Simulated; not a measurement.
# Ta2P2, PBEsol: a self-consistent calculation at fixed positions

Program: an electronic-structure code (development build), plane waves with its own PAW datasets. The cell is disordered. It was generated, and needn't be a real material.

## Input

Lengths are in Å, energies in eV and positions fractional. Keys for the starting density, mixing and convergence are left out.

```yaml
crystal:
  lattice:
    - [3.906271, 0.111883, 0.273097]
    - [-0.855537, 5.220166, 0.430481]
    - [0.131555, 0.100949, 3.302671]
  atoms:
    - { symbol: Ta, position: [0.84057, 0.602733, 0.776071] }
    - { symbol: Ta, position: [0.272941, 0.307421, 0.316316] }
    - { symbol: P, position: [0.700627, 0.042726, 0.589543] }
    - { symbol: P, position: [0.376622, 0.865507, 0.144482] }
kpoints:
  mp_grid: { grid: [5, 4, 6], shift: [0.0, 0.5, 0.5] }
magnetization:
  spin_polarized: false
scf:
  occupations: { method: methfessel_paxton, width: 0.1508 }
  lower_state_search: "off"
hamiltonian:
  pseudopotentials: { kind: paw }
  xc: pbesol
basis:
  ecutwfc: 420
```

## Result

- Free energy: -21092.3924 eV per cell, -5273.0981 eV per atom (its zero depends on the PAW datasets)
- Energy extrapolated to zero smearing: -21092.3926 eV per cell
- Valence electrons: 36
- k-points at the start of the run: 60
- Spin: not polarised

Electrons near each atom are the smooth valence density's integral over a sphere (radii in Å: Ta 1.40, P 1.39). The spheres may overlap, only waves up to 11 Å⁻¹ are summed, and the values aren't ionic charges.

| Atom | Electrons |
|---|---|
| Ta 1 | 11.18 |
| Ta 2 | 11.29 |
| P 3 | 5.16 |
| P 4 | 4.99 |

Long-wave Fourier components of the smooth valence density, as its integral over the cell times exp(-iG·r), in electrons:

| h k l | d, Å | Re | Im |
|---|---|---|---|
| 0 1 0 | 5.226 | -5.93 | -1.73 |
| 1 0 0 | 3.855 | 0.62 | -0.56 |
| 1 -1 0 | 3.334 | 4.42 | -3.77 |
| 0 0 1 | 3.263 | -2.24 | 0.00 |
| 0 1 1 | 2.931 | -8.63 | 1.20 |
| 1 1 0 | 2.913 | -11.4 | 0.85 |
| 1 0 1 | 2.660 | -10.5 | 5.61 |
| 0 1 -1 | 2.629 | 6.62 | 6.07 |
| 0 2 0 | 2.613 | -1.62 | -0.99 |
| 1 1 1 | 2.372 | 3.55 | -3.18 |
| 1 -1 1 | 2.369 | 3.20 | -5.16 |
| 1 0 -1 | 2.350 | 9.34 | -1.98 |
| 1 -2 0 | 2.319 | -6.48 | 8.22 |
| 1 -1 -1 | 2.296 | -6.61 | 1.58 |

This state isn't known to be the ground state.
